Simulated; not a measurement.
# F4V2, HSE06: a self-consistent calculation at fixed positions

Program: an electronic-structure code (development build), plane waves with its own PAW datasets. The cell is strained, with displaced atoms. It was generated, and needn't be a real material.

## Input

Lengths are in Å, energies in eV and positions fractional. Keys for the starting density, mixing and convergence are left out.

```yaml
crystal:
  lattice:
    - [4.690957, 0.089694, -0.013601]
    - [0.089694, 4.694448, 0.061238]
    - [-0.009161, 0.041246, 3.187751]
  atoms:
    - { symbol: F, position: [0.308935, 0.313589, 0.013652] }
    - { symbol: F, position: [0.194638, 0.806328, 0.499575] }
    - { symbol: F, position: [0.709515, 0.692162, 0.014762] }
    - { symbol: F, position: [0.809792, 0.19453, 0.499259] }
    - { symbol: V, position: [0.002312, 0.004277, 0.020451], spin: 2.0 }
    - { symbol: V, position: [0.500052, 0.50392, 0.48748], spin: -2.0 }
kpoints:
  mp_grid: { grid: [4, 4, 6], shift: [0, 0, 0] }
magnetization:
  spin_polarized: true
scf:
  occupations: { method: fermi_dirac }
hamiltonian:
  pseudopotentials: { kind: paw }
  xc: hse06
basis:
  ecutwfc: 420
```

## Result

- Free energy: -9061.9008 eV per cell, -1510.3168 eV per atom (its zero depends on the PAW datasets)
- Energy extrapolated to zero smearing: -9061.9008 eV per cell
- Valence electrons: 54
- k-points at the start of the run: 52
- Spin: collinear
- Total spin moment of the cell: about 0.0 μB

Electrons near each atom are the smooth valence density's integral over a sphere (radii in Å: F 0.96, V 1.40). The spheres may overlap, only waves up to 11 Å⁻¹ are summed, and the values aren't ionic charges. The spin moments are the program's own, from other spheres that don't overlap.

| Atom | Electrons | Spin moment, μB |
|---|---|---|
| F 1 | 6.81 | -0.01 |
| F 2 | 6.84 | 0.01 |
| F 3 | 6.81 | -0.01 |
| F 4 | 6.83 | 0.01 |
| V 5 | 12.48 | 2.17 |
| V 6 | 12.49 | -2.19 |

Long-wave Fourier components of the smooth valence density, as its integral over the cell times exp(-iG·r), in electrons:

| h k l | d, Å | Re | Im |
|---|---|---|---|
| 0 1 0 | 4.691 | -0.37 | 0.05 |
| 1 0 0 | 4.688 | 0.60 | 0.02 |
| 1 1 0 | 3.381 | 20.7 | -0.11 |
| 1 -1 0 | 3.254 | 20.4 | -0.03 |
| 0 0 1 | 3.187 | -0.08 | -2.88 |
| 0 1 1 | 2.669 | 8.06 | -0.38 |
| 1 0 -1 | 2.644 | 8.50 | 0.23 |
| 1 0 1 | 2.628 | 8.53 | 0.01 |
| 0 1 -1 | 2.605 | 7.84 | -0.26 |
| 0 2 0 | 2.345 | 0.00 | -0.43 |
| 2 0 0 | 2.344 | -0.63 | 0.87 |
| 1 1 1 | 2.336 | -16.5 | -0.24 |
| 1 -1 -1 | 2.303 | 16.1 | 1.69 |
| 1 1 -1 | 2.303 | -16.3 | 1.40 |

This state isn't known to be the ground state. A hybrid can settle in a wrong state on a partly filled d or f shell, so these values are doubtful.
